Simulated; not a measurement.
# BaTiO3, a composed functional: a self-consistent calculation at fixed positions

Program: an electronic-structure code (development build), plane waves with its own PAW datasets. The cell matches entry 9014074 of the Crystallography Open Database, at 0.990 times its volume per atom.

## Input

Lengths are in Å, energies in eV and positions fractional. Keys for the starting density, mixing and convergence are left out.

```yaml
crystal:
  lattice:
    - [3.9915085, 0.0, 0.0]
    - [0.01009764, 3.99149853, 0.0]
    - [0.01009764, 0.0100777, 3.9914786]
  atoms:
    - { symbol: Ba, position: [0.0, 0.0, 0.0] }
    - { symbol: Ti, position: [0.487, 0.487, 0.487] }
    - { symbol: O, position: [0.5092, 0.5092, 0.0189] }
    - { symbol: O, position: [0.0189, 0.5092, 0.5092] }
    - { symbol: O, position: [0.5092, 0.0189, 0.5092] }
kpoints:
  mp_grid: { grid: [3, 3, 3], shift: [0, 0, 0] }
magnetization:
  spin_polarized: false
scf:
  occupations: { method: fermi_dirac, width: 0.0102 }
hamiltonian:
  pseudopotentials: { kind: paw }
  xc: { preset: r2scan0, exx: 0.083 }
basis:
  ecutwfc: 500
```

## Result

The hybrid ran on the mesh above. Its free energy and density were then corrected to a 5×5×5 mesh, by adding the change that an r2SCAN run showed between the two meshes.

- Free energy: -10182.9994 eV per cell, -2036.5999 eV per atom (its zero depends on the PAW datasets)
- Valence electrons: 40
- k-points at the start of the run: 6
- Spin: not polarised

Electrons near each atom are the smooth valence density's integral over a sphere (radii in Å: Ba 1.40, Ti 1.40, O 0.95). The spheres may overlap, only waves up to 11 Å⁻¹ are summed, and the values aren't ionic charges.

| Atom | Electrons |
|---|---|
| Ba 1 | 7.44 |
| Ti 2 | 11.91 |
| O 3 | 5.77 |
| O 4 | 5.77 |
| O 5 | 5.77 |

Long-wave Fourier components of the smooth valence density, as its integral over the cell times exp(-iG·r), in electrons:

| h k l | d, Å | Re | Im |
|---|---|---|---|
| 0 0 1 | 3.991 | -8.51 | -0.74 |
| 0 1 0 | 3.991 | -8.51 | -0.74 |
| 1 0 0 | 3.991 | -8.51 | -0.74 |
| 0 1 1 | 2.826 | 5.47 | 2.19 |
| 1 0 1 | 2.826 | 5.47 | 2.19 |
| 1 1 0 | 2.826 | 5.47 | 2.19 |
| 0 1 -1 | 2.819 | 5.44 | 0.00 |
| 1 0 -1 | 2.819 | 5.44 | 0.00 |
| 1 -1 0 | 2.819 | 5.44 | 0.00 |
| 1 1 1 | 2.310 | 7.00 | -3.98 |
| 1 1 -1 | 2.303 | 7.06 | -1.33 |
| 1 -1 -1 | 2.303 | 7.06 | 1.33 |
| 1 -1 1 | 2.303 | 7.06 | -1.33 |
| 0 0 2 | 1.996 | 14.6 | -0.68 |

This state isn't known to be the ground state.
